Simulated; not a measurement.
# Ru4In4Lu4, PBE: a self-consistent calculation at fixed positions

Program: an electronic-structure code (development build), plane waves with its own PAW datasets. The cell is a known structure type with other elements put in, then strained and with its atoms displaced. It was generated, and needn't be a real material.

## Input

Lengths are in Å, energies in eV and positions fractional. Keys for the starting density, mixing and convergence are left out.

```yaml
crystal:
  lattice:
    - [7.000065, 0.016198, -0.001686]
    - [0.01004, 4.342049, -0.007331]
    - [-0.001792, -0.012575, 7.419901]
  atoms:
    - { symbol: Ru, position: [0.140738, 0.245762, 0.573541] }
    - { symbol: Ru, position: [0.351332, 0.797728, 0.054244] }
    - { symbol: Ru, position: [0.670416, 0.235149, 0.928905] }
    - { symbol: Ru, position: [0.829576, 0.761513, 0.427703] }
    - { symbol: In, position: [0.785507, 0.254514, 0.590596] }
    - { symbol: In, position: [0.71418, 0.787102, 0.07741] }
    - { symbol: In, position: [0.287905, 0.246886, 0.9015] }
    - { symbol: In, position: [0.23369, 0.76569, 0.388536] }
    - { symbol: Lu, position: [0.49134, 0.248389, 0.311667] }
    - { symbol: Lu, position: [0.017508, 0.772917, 0.83451] }
    - { symbol: Lu, position: [0.991123, 0.270716, 0.191228] }
    - { symbol: Lu, position: [0.504566, 0.764124, 0.675892] }
kpoints:
  mp_grid: { grid: [3, 4, 3], shift: [0.0, 0.0, 0.0] }
magnetization:
  spin_polarized: false
scf:
  occupations: { method: fermi_dirac, width: 0.0102 }
  lower_state_search: "off"
hamiltonian:
  pseudopotentials: { kind: paw }
  xc: pbe
basis:
  ecutwfc: 420
```

## Result

- Free energy: -104834.5402 eV per cell, -8736.2117 eV per atom (its zero depends on the PAW datasets)
- Energy extrapolated to zero smearing: -104834.5378 eV per cell
- Valence electrons: 216
- k-points at the start of the run: 19
- Spin: not polarised

Electrons near each atom are the smooth valence density's integral over a sphere (radii in Å: Ru 1.40, In 1.40, Lu 1.40). The spheres may overlap, only waves up to 11 Å⁻¹ are summed, and the values aren't ionic charges.

| Atom | Electrons |
|---|---|
| Ru 1 | 15.28 |
| Ru 2 | 15.50 |
| Ru 3 | 15.45 |
| Ru 4 | 15.27 |
| In 5 | 12.07 |
| In 6 | 12.19 |
| In 7 | 12.11 |
| In 8 | 11.91 |
| Lu 9 | 22.97 |
| Lu 10 | 23.00 |
| Lu 11 | 22.96 |
| Lu 12 | 22.97 |

Long-wave Fourier components of the smooth valence density, as its integral over the cell times exp(-iG·r), in electrons:

| h k l | d, Å | Re | Im |
|---|---|---|---|
| 0 0 1 | 7.420 | 2.76 | -0.75 |
| 1 0 0 | 7.000 | -1.13 | 0.54 |
| 1 0 -1 | 5.093 | 1.71 | -1.51 |
| 1 0 1 | 5.090 | 3.86 | -1.16 |
| 0 1 0 | 4.342 | 11.6 | -0.95 |
| 0 1 -1 | 3.753 | 34.8 | -1.03 |
| 0 1 1 | 3.742 | -26.1 | 6.14 |
| 0 0 2 | 3.710 | -5.34 | 5.27 |
| 1 1 0 | 3.697 | -2.15 | -4.79 |
| 1 -1 0 | 3.682 | -5.95 | 2.81 |
| 2 0 0 | 3.500 | 24.9 | 0.87 |
| 1 1 -1 | 3.313 | 4.28 | 0.59 |
| 1 1 1 | 3.305 | 6.54 | 9.79 |
| 1 -1 1 | 3.302 | -10.7 | -2.37 |

This state isn't known to be the ground state.
